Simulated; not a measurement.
# Cm2As2, PBE: a self-consistent calculation at fixed positions

Program: an electronic-structure code (development build), plane waves with its own PAW datasets. The cell is a crystal's, with a point defect. It was generated, and needn't be a real material.

## Input

Lengths are in Å, energies in eV and positions fractional. Keys for the starting density, mixing and convergence are left out.

```yaml
crystal:
  lattice:
    - [-2.808613, 5.883321, 3.025415]
    - [2.907824, 0.08646, 2.951706]
    - [2.97954, 3.019752, 0.014744]
  atoms:
    - { symbol: Cm, position: [0.255372, 0.758017, 0.615763] }
    - { symbol: As, position: [0.748724, 0.184116, 0.572235] }
    - { symbol: As, position: [0.946471, 0.040566, 0.916743] }
    - { symbol: Cm, position: [0.500192, 0.544294, 0.029344] }
kpoints:
  mp_grid: { grid: [3, 5, 5], shift: [0.0, 0.0, 0.0] }
magnetization:
  spin_polarized: false
scf:
  occupations: { method: fermi_dirac }
  lower_state_search: "off"
hamiltonian:
  pseudopotentials: { kind: paw }
  xc: pbe
basis:
  ecutwfc: 420
```

## Result

- Free energy: -42093.1490 eV per cell, -10523.2872 eV per atom (its zero depends on the PAW datasets)
- Energy extrapolated to zero smearing: -42092.7708 eV per cell
- Valence electrons: 66
- k-points at the start of the run: 38
- Spin: not polarised

Electrons near each atom are the smooth valence density's integral over a sphere (radii in Å: Cm 1.40, As 1.40). The spheres may overlap, only waves up to 11 Å⁻¹ are summed, and the values aren't ionic charges.

| Atom | Electrons |
|---|---|
| Cm 1 | 15.72 |
| As 2 | 14.27 |
| As 3 | 14.17 |
| Cm 4 | 15.78 |

Long-wave Fourier components of the smooth valence density, as its integral over the cell times exp(-iG·r), in electrons:

| h k l | d, Å | Re | Im |
|---|---|---|---|
| 1 0 0 | 6.766 | -3.35 | 2.62 |
| 1 0 1 | 3.589 | -0.81 | 8.55 |
| 0 1 1 | 3.565 | -6.86 | 11.2 |
| 0 1 0 | 3.529 | 5.00 | 1.37 |
| 1 1 1 | 3.460 | 0.42 | 9.74 |
| 0 0 1 | 3.438 | 2.25 | 15.6 |
| 2 0 0 | 3.383 | -2.29 | 7.44 |
| 1 -1 0 | 3.327 | -1.36 | 13.1 |
| 1 1 0 | 2.962 | 37.5 | 1.45 |
| 2 0 1 | 2.957 | 28.7 | -3.40 |
| 1 -1 -1 | 2.917 | 34.9 | 11.6 |
| 2 1 1 | 2.752 | 4.22 | 7.77 |
| 1 0 -1 | 2.719 | -0.63 | -5.08 |
| 2 -1 0 | 2.635 | -5.81 | 4.76 |

This state isn't known to be the ground state.
